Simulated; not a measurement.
# Ge2YbRh2, PBE with spin-orbit coupling: a self-consistent calculation at fixed positions

Program: an electronic-structure code (development build), plane waves with its own PAW datasets. The cell is strained, with displaced atoms. It was generated, and needn't be a real material.

## Input

Lengths are in Å, energies in eV and positions fractional. Keys for the starting density, mixing and convergence are left out.

```yaml
crystal:
  lattice:
    - [-0.061327, 4.031632, -0.006317]
    - [4.087198, -0.061327, 0.096601]
    - [1.893255, 1.992979, -5.019751]
  atoms:
    - { symbol: Ge, position: [0.405403, 0.424123, 0.271836] }
    - { symbol: Ge, position: [0.584497, 0.693079, 0.747713] }
    - { symbol: Yb, position: [0.015821, 0.971557, 0.004372], spin: 1, spin_axis: [0.33081, 0.34823, -0.8771] }
    - { symbol: Rh, position: [0.72427, 0.24111, 0.511236], spin: 1, spin_axis: [0.33081, 0.34823, -0.8771] }
    - { symbol: Rh, position: [0.197442, 0.746491, 0.506555], spin: 1, spin_axis: [0.33081, 0.34823, -0.8771] }
kpoints:
  mp_grid: { grid: [5, 5, 4], shift: [0.5, 0.0, 0.0] }
magnetization:
  noncollinear: true
  spin_orbit: true
scf:
  occupations: { method: fermi_dirac }
hamiltonian:
  pseudopotentials: { kind: paw_fr }
  xc: pbe
basis:
  ecutwfc: 420
```

## Result

- Free energy: -35212.6899 eV per cell, -7042.5380 eV per atom (its zero depends on the PAW datasets)
- Energy extrapolated to zero smearing: -35212.6079 eV per cell
- Valence electrons: 86
- k-points at the start of the run: 100
- Spin: spinor wavefunctions, with every site's spin moment under 0.01 μB

Electrons near each atom are the smooth valence density's integral over a sphere (radii in Å: Ge 1.40, Yb 1.40, Rh 1.40). The spheres may overlap, only waves up to 11 Å⁻¹ are summed, and the values aren't ionic charges.

| Atom | Electrons |
|---|---|
| Ge 1 | 13.79 |
| Ge 2 | 13.72 |
| Yb 3 | 22.06 |
| Rh 4 | 16.82 |
| Rh 5 | 16.74 |

Long-wave Fourier components of the smooth valence density, as its integral over the cell times exp(-iG·r), in electrons:

| h k l | d, Å | Re | Im |
|---|---|---|---|
| 0 0 1 | 5.061 | -9.94 | 1.16 |
| 0 1 0 | 3.849 | 5.20 | 8.60 |
| 1 0 1 | 3.747 | 5.71 | -2.52 |
| 1 0 0 | 3.742 | 2.05 | -1.91 |
| 0 1 1 | 3.725 | 4.44 | 9.06 |
| 1 -1 0 | 2.912 | 11.9 | -1.59 |
| 1 1 1 | 2.826 | 12.7 | -10.9 |
| 0 1 -1 | 2.663 | 27.9 | -1.25 |
| 1 0 2 | 2.590 | 32.9 | -3.50 |
| 1 0 -1 | 2.584 | 24.1 | -0.48 |
| 1 -1 1 | 2.563 | 26.4 | -3.76 |
| 0 1 2 | 2.542 | 26.1 | -4.50 |
| 0 0 2 | 2.530 | 15.4 | -0.68 |
| 1 1 0 | 2.501 | 34.3 | 5.31 |

This state isn't known to be the ground state.
